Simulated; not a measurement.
# Al2IrLu, PBE0: a self-consistent calculation at fixed positions

Program: an electronic-structure code (development build), plane waves with its own PAW datasets. The cell is a known structure type with other elements put in, then strained and with its atoms displaced. It was generated, and needn't be a real material.

## Input

Lengths are in Å, energies in eV and positions fractional. Keys for the starting density, mixing and convergence are left out.

```yaml
crystal:
  lattice:
    - [-0.034797, 3.211806, 3.212059]
    - [3.18384, -0.033894, 3.211157]
    - [3.152857, 3.17992, -0.002911]
  atoms:
    - { symbol: Al, position: [0.248009, 0.367468, 0.139975] }
    - { symbol: Al, position: [0.784526, 0.740612, 0.704504] }
    - { symbol: Ir, position: [0.066766, 0.017741, 0.993792], spin: 1.0 }
    - { symbol: Lu, position: [0.483519, 0.46522, 0.475772] }
kpoints:
  mp_grid: { grid: [3, 3, 3], shift: [0, 0, 0] }
magnetization:
  spin_polarized: true
scf:
  occupations: { method: cold, width: 0.0114 }
hamiltonian:
  pseudopotentials: { kind: paw }
  xc: pbe0
basis:
  ecutwfc: 420
```

## Result

The hybrid ran on the mesh above. Its free energy and density were then corrected to a 5×5×5 mesh, by adding the change that a PBE run showed between the two meshes.

- Free energy: -27741.5780 eV per cell, -6935.3945 eV per atom (its zero depends on the PAW datasets)
- Valence electrons: 48
- k-points at the start of the run: 14
- Spin: collinear, with every site's spin moment under 0.01 μB

Electrons near each atom are the smooth valence density's integral over a sphere (radii in Å: Al 1.40, Ir 1.40, Lu 1.40). The spheres may overlap, only waves up to 11 Å⁻¹ are summed, and the values aren't ionic charges.

| Atom | Electrons |
|---|---|
| Al 1 | 2.56 |
| Al 2 | 2.38 |
| Ir 3 | 16.14 |
| Lu 4 | 23.30 |

Long-wave Fourier components of the smooth valence density, as its integral over the cell times exp(-iG·r), in electrons:

| h k l | d, Å | Re | Im |
|---|---|---|---|
| 1 0 0 | 3.725 | -7.94 | -6.97 |
| 0 1 0 | 3.724 | -7.58 | -5.25 |
| 0 0 1 | 3.676 | -6.65 | -2.26 |
| 1 1 1 | 3.672 | -6.37 | -14.4 |
| 1 1 0 | 3.213 | 24.9 | 0.87 |
| 1 0 1 | 3.212 | 26.0 | 0.06 |
| 0 1 1 | 3.185 | 25.9 | 5.48 |
| 1 -1 0 | 2.285 | 20.7 | -3.75 |
| 0 1 -1 | 2.272 | 20.8 | -0.06 |
| 2 1 1 | 2.271 | 16.0 | 2.21 |
| 1 0 -1 | 2.263 | 20.1 | -3.72 |
| 1 2 1 | 2.261 | 16.4 | 5.11 |
| 1 1 2 | 2.239 | 17.2 | 5.17 |
| 1 -1 1 | 1.947 | -7.29 | -1.97 |

This state isn't known to be the ground state.
